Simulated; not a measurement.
# Mn2La2Li2, r2SCAN: a self-consistent calculation at fixed positions

Program: an electronic-structure code (development build), plane waves with its own PAW datasets. The cell is a known structure type with other elements put in, at an estimated volume. It was generated, and needn't be a real material.

## Input

Lengths are in Å, energies in eV and positions fractional. Keys for the starting density, mixing and convergence are left out.

```yaml
crystal:
  lattice:
    - [4.5730858, 0.0, 0.0]
    - [0.0, 4.5730858, 0.0]
    - [0.0, 0.0, 6.5913074]
  atoms:
    - { symbol: Mn, position: [0.0, 0.0, 0.0] }
    - { symbol: Mn, position: [0.5, 0.5, 0.0] }
    - { symbol: La, position: [0.0, 0.5, 0.7638] }
    - { symbol: La, position: [0.5, 0.0, 0.2362] }
    - { symbol: Li, position: [0.0, 0.0, 0.5] }
    - { symbol: Li, position: [0.5, 0.5, 0.5] }
kpoints:
  mp_grid: { grid: [4, 4, 3], shift: [0.0, 0.0, 0.5] }
magnetization:
  spin_polarized: false
scf:
  occupations: { method: methfessel_paxton, width: 0.0318 }
  lower_state_search: "off"
hamiltonian:
  pseudopotentials: { kind: paw }
  xc: r2scan
basis:
  ecutwfc: 500
```

## Result

- Free energy: -20739.2424 eV per cell, -3456.5404 eV per atom (its zero depends on the PAW datasets)
- Energy extrapolated to zero smearing: -20739.2415 eV per cell
- Valence electrons: 58
- k-points at the start of the run: 12
- Spin: not polarised

Electrons near each atom are the smooth valence density's integral over a sphere (radii in Å: Mn 1.40, La 1.40, Li 1.40). The spheres may overlap, only waves up to 11 Å⁻¹ are summed, and the values aren't ionic charges.

| Atom | Electrons |
|---|---|
| Mn 1 | 14.38 |
| Mn 2 | 14.38 |
| La 3 | 8.50 |
| La 4 | 8.50 |
| Li 5 | 2.71 |
| Li 6 | 2.71 |

Long-wave Fourier components of the smooth valence density, as its integral over the cell times exp(-iG·r), in electrons:

| h k l | d, Å | Re | Im |
|---|---|---|---|
| 0 0 1 | 6.591 | 24.1 | 0.00 |
| 0 1 1 | 3.757 | 0.00 | -11.0 |
| 0 1 -1 | 3.757 | 0.00 | 11.0 |
| 1 0 1 | 3.757 | 0.00 | 11.0 |
| 1 0 -1 | 3.757 | 0.00 | -11.0 |
| 0 0 2 | 3.296 | 16.6 | 0.00 |
| 1 1 0 | 3.234 | 16.4 | 0.00 |
| 1 -1 0 | 3.234 | 16.4 | 0.00 |
| 1 1 1 | 2.903 | 16.2 | 0.00 |
| 1 1 -1 | 2.903 | 16.2 | 0.00 |
| 1 -1 1 | 2.903 | 16.2 | 0.00 |
| 1 -1 -1 | 2.903 | 16.2 | 0.00 |
| 0 1 2 | 2.674 | 0.00 | -1.13 |
| 0 1 -2 | 2.674 | 0.00 | 1.13 |

This state isn't known to be the ground state.
